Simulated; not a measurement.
# Zr4Re8, a composed functional: a self-consistent calculation at fixed positions

Program: an electronic-structure code (development build), plane waves with its own PAW datasets. The cell matches entry 1539258 of the Crystallography Open Database, at 1.029 times its volume per atom.

## Input

Lengths are in Å, energies in eV and positions fractional. Keys for the starting density, mixing and convergence are left out.

```yaml
crystal:
  lattice:
    - [5.311974, 0.0, 0.0]
    - [-2.655987, 4.600305, 0.0]
    - [0.0, 0.0, 8.676258]
  atoms:
    - { symbol: Zr, position: [0.3333, 0.6667, 0.058] }
    - { symbol: Zr, position: [0.6666, 0.3333, 0.558] }
    - { symbol: Zr, position: [0.3333, 0.6667, 0.442] }
    - { symbol: Zr, position: [0.6667, 0.3334, 0.942] }
    - { symbol: Re, position: [0.833, 0.666, 0.25] }
    - { symbol: Re, position: [0.167, 0.833, 0.75] }
    - { symbol: Re, position: [0.334, 0.167, 0.25] }
    - { symbol: Re, position: [0.167, 0.334, 0.75] }
    - { symbol: Re, position: [0.833, 0.167, 0.25] }
    - { symbol: Re, position: [0.666, 0.833, 0.75] }
    - { symbol: Re, position: [0.0, 0.0, 0.0] }
    - { symbol: Re, position: [0.0, 0.0, 0.5] }
kpoints:
  mp_grid: { grid: [4, 4, 2], shift: [0.0, 0.0, 0.0] }
magnetization:
  spin_polarized: false
scf:
  occupations: { method: fermi_dirac }
  lower_state_search: "off"
hamiltonian:
  pseudopotentials: { kind: paw }
  xc: { exchange: rpbe, correlation: pbe }
basis:
  ecutwfc: 420
```

## Result

- Free energy: -103815.1400 eV per cell, -8651.2617 eV per atom (its zero depends on the PAW datasets)
- Energy extrapolated to zero smearing: -103814.9470 eV per cell
- Valence electrons: 168
- k-points at the start of the run: 14
- Spin: not polarised

Electrons near each atom are the smooth valence density's integral over a sphere (radii in Å: Zr 1.40, Re 1.40). The spheres may overlap, only waves up to 11 Å⁻¹ are summed, and the values aren't ionic charges.

| Atom | Electrons |
|---|---|
| Zr 1 | 9.99 |
| Zr 2 | 9.99 |
| Zr 3 | 9.99 |
| Zr 4 | 9.99 |
| Re 5 | 13.87 |
| Re 6 | 13.86 |
| Re 7 | 13.87 |
| Re 8 | 13.87 |
| Re 9 | 13.86 |
| Re 10 | 13.87 |
| Re 11 | 13.88 |
| Re 12 | 13.88 |

Long-wave Fourier components of the smooth valence density, as its integral over the cell times exp(-iG·r), in electrons:

| h k l | d, Å | Re | Im |
|---|---|---|---|
| 1 0 0 | 4.600 | 16.9 | 0.00 |
| 0 1 0 | 4.600 | 16.9 | 0.00 |
| 1 -1 0 | 4.600 | 16.9 | -0.01 |
| 0 0 2 | 4.338 | -19.6 | 0.00 |
| 1 0 1 | 4.064 | 8.78 | 0.00 |
| 1 0 -1 | 4.064 | -8.77 | 0.00 |
| 0 1 1 | 4.064 | -8.78 | 0.00 |
| 0 1 -1 | 4.064 | 8.77 | 0.00 |
| 1 -1 1 | 4.064 | -8.78 | 0.00 |
| 1 -1 -1 | 4.064 | 8.78 | 0.00 |
| 1 0 2 | 3.156 | -0.47 | 0.00 |
| 1 0 -2 | 3.156 | -0.47 | 0.00 |
| 0 1 2 | 3.156 | -0.47 | 0.00 |
| 0 1 -2 | 3.156 | -0.47 | 0.00 |

This state isn't known to be the ground state.
